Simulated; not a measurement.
# Au3RbSe2, r2SCANh: a self-consistent calculation at fixed positions

Program: an electronic-structure code (development build), plane waves with its own PAW datasets. The cell is strained, with displaced atoms. It was generated, and needn't be a real material.

## Input

Lengths are in Å, energies in eV and positions fractional. Keys for the starting density, mixing and convergence are left out.

```yaml
crystal:
  lattice:
    - [6.129912, -0.003027, 0.00633]
    - [-3.067577, 5.251184, -0.009939]
    - [0.00541, -0.006686, 5.210959]
  atoms:
    - { symbol: Au, position: [0.507778, 0.983822, 0.93507] }
    - { symbol: Au, position: [0.98842, 0.533151, 0.95928] }
    - { symbol: Au, position: [0.478505, 0.509924, 0.948589] }
    - { symbol: Rb, position: [0.986004, 0.979866, 0.486876] }
    - { symbol: Se, position: [0.691213, 0.320961, 0.330402] }
    - { symbol: Se, position: [0.348613, 0.679616, 0.70941] }
kpoints:
  mp_grid: { grid: [2, 2, 2], shift: [0, 0, 0] }
magnetization:
  spin_polarized: false
scf:
  occupations: { method: fermi_dirac }
hamiltonian:
  pseudopotentials: { kind: paw }
  xc: r2scanh
basis:
  ecutwfc: 500
```

## Result

The hybrid ran on the mesh above. Its free energy and density were then corrected to a 4×4×4 mesh, by adding the change that an r2SCAN run showed between the two meshes.

- Free energy: -53719.1489 eV per cell, -8953.1915 eV per atom (its zero depends on the PAW datasets)
- Valence electrons: 98
- k-points at the start of the run: 8
- Spin: not polarised

Electrons near each atom are the smooth valence density's integral over a sphere (radii in Å: Au 1.40, Rb 1.40, Se 1.40). The spheres may overlap, only waves up to 11 Å⁻¹ are summed, and the values aren't ionic charges.

| Atom | Electrons |
|---|---|
| Au 1 | 18.37 |
| Au 2 | 17.98 |
| Au 3 | 18.25 |
| Rb 4 | 7.45 |
| Se 5 | 15.00 |
| Se 6 | 16.89 |

Long-wave Fourier components of the smooth valence density, as the integral over the cell of the density times exp(-iG·r), in electrons:

| h k l | d, Å | Re | Im |
|---|---|---|---|
| 1 -1 0 | 5.296 | -25.3 | 2.82 |
| 1 0 0 | 5.291 | -22.4 | 2.09 |
| 0 1 0 | 5.250 | -21.2 | 6.77 |
| 0 0 1 | 5.211 | 28.5 | 16.1 |
| 1 -1 1 | 3.720 | -30.9 | -0.60 |
| 1 0 1 | 3.714 | 6.35 | -13.4 |
| 1 0 -1 | 3.712 | -33.1 | 6.01 |
| 1 -1 -1 | 3.709 | 6.79 | 5.87 |
| 0 1 -1 | 3.703 | 7.19 | 9.99 |
| 0 1 1 | 3.694 | -36.4 | 3.63 |
| 2 -1 0 | 3.065 | 14.5 | -15.6 |
| 1 -2 0 | 3.041 | 13.0 | 2.21 |
| 1 1 0 | 3.038 | 14.0 | -0.04 |
| 2 -2 0 | 2.648 | 25.9 | 7.54 |

This state isn't known to be the ground state.
